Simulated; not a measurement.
# Pb2Tl4Zr2Se8, PBE: a self-consistent calculation at fixed positions

Program: an electronic-structure code (development build), plane waves with its own PAW datasets. The cell is a slab in vacuum. It was generated, and needn't be a real material.

## Input

Lengths are in Å, energies in eV and positions fractional. Keys for the starting density, mixing and convergence are left out.

```yaml
crystal:
  lattice:
    - [11.172531, 0.0, 0.0]
    - [-1.03408, -9.198908, 0.0]
    - [0.0, 0.0, 21.31097229]
  atoms:
    - { symbol: Pb, position: [0.19911, 0.711823, 0.59241839] }
    - { symbol: Pb, position: [0.308528, 0.969104, 0.40758161] }
    - { symbol: Tl, position: [0.253766, 0.21903, 0.56620366] }
    - { symbol: Tl, position: [0.935327, 0.367302, 0.47907121] }
    - { symbol: Tl, position: [0.300906, 0.408468, 0.41299976] }
    - { symbol: Tl, position: [0.60019, 0.276532, 0.5199544] }
    - { symbol: Zr, position: [0.958638, 0.859293, 0.47053028] }
    - { symbol: Zr, position: [0.591023, 0.778899, 0.5291052] }
    - { symbol: Se, position: [0.112005, 0.126191, 0.41942875] }
    - { symbol: Se, position: [0.791166, 0.614004, 0.49639783] }
    - { symbol: Se, position: [0.432132, 0.55567, 0.5640003] }
    - { symbol: Se, position: [0.739337, 0.016291, 0.4933196] }
    - { symbol: Se, position: [0.037389, 0.937487, 0.58694469] }
    - { symbol: Se, position: [0.115802, 0.668069, 0.44807366] }
    - { symbol: Se, position: [0.515686, 0.769967, 0.41184774] }
    - { symbol: Se, position: [0.421129, 0.003445, 0.5552285] }
kpoints:
  mp_grid: { grid: [2, 2, 1], shift: [0.5, 0.0, 0.0] }
magnetization:
  spin_polarized: false
scf:
  occupations: { method: fermi_dirac }
hamiltonian:
  pseudopotentials: { kind: paw }
  xc: pbe
basis:
  ecutwfc: 420
```

## Result

- Free energy: -121716.1163 eV per cell, -7607.2573 eV per atom (its zero depends on the PAW datasets)
- Energy extrapolated to zero smearing: -121716.0873 eV per cell
- Valence electrons: 232
- k-points at the start of the run: 2
- Spin: not polarised

Electrons near each atom are the smooth valence density's integral over a sphere (radii in Å: Pb 1.40, Tl 1.40, Zr 1.40, Se 1.40). The spheres may overlap, only waves up to 11 Å⁻¹ are summed, and the values aren't ionic charges.

| Atom | Electrons |
|---|---|
| Pb 1 | 11.77 |
| Pb 2 | 11.80 |
| Tl 3 | 11.14 |
| Tl 4 | 11.13 |
| Tl 5 | 11.10 |
| Tl 6 | 11.13 |
| Zr 7 | 9.71 |
| Zr 8 | 9.78 |
| Se 9 | 14.92 |
| Se 10 | 14.95 |
| Se 11 | 14.93 |
| Se 12 | 14.95 |
| Se 13 | 14.90 |
| Se 14 | 14.90 |
| Se 15 | 14.89 |
| Se 16 | 14.87 |

Long-wave Fourier components of the smooth valence density, as its integral over the cell times exp(-iG·r), in electrons:

| h k l | d, Å | Re | Im |
|---|---|---|---|
| 0 0 1 | 21.311 | -211 | -3.88 |
| 1 0 0 | 11.103 | -3.88 | -33.2 |
| 0 0 2 | 10.655 | 157 | 5.57 |
| 1 0 1 | 9.847 | 2.02 | 20.1 |
| 1 0 -1 | 9.847 | 4.46 | 26.8 |
| 0 1 0 | 9.199 | 24.7 | 32.2 |
| 0 1 1 | 8.446 | -22.9 | -28.2 |
| 0 1 -1 | 8.446 | -19.1 | -28.7 |
| 1 0 2 | 7.688 | -0.12 | 11.8 |
| 1 0 -2 | 7.688 | -2.92 | -7.53 |
| 1 -1 0 | 7.508 | 12.6 | -1.37 |
| 0 0 3 | 7.104 | -86.3 | -4.08 |
| 1 -1 1 | 7.081 | -1.18 | 1.97 |
| 1 -1 -1 | 7.081 | -19.3 | 1.32 |

This state isn't known to be the ground state.
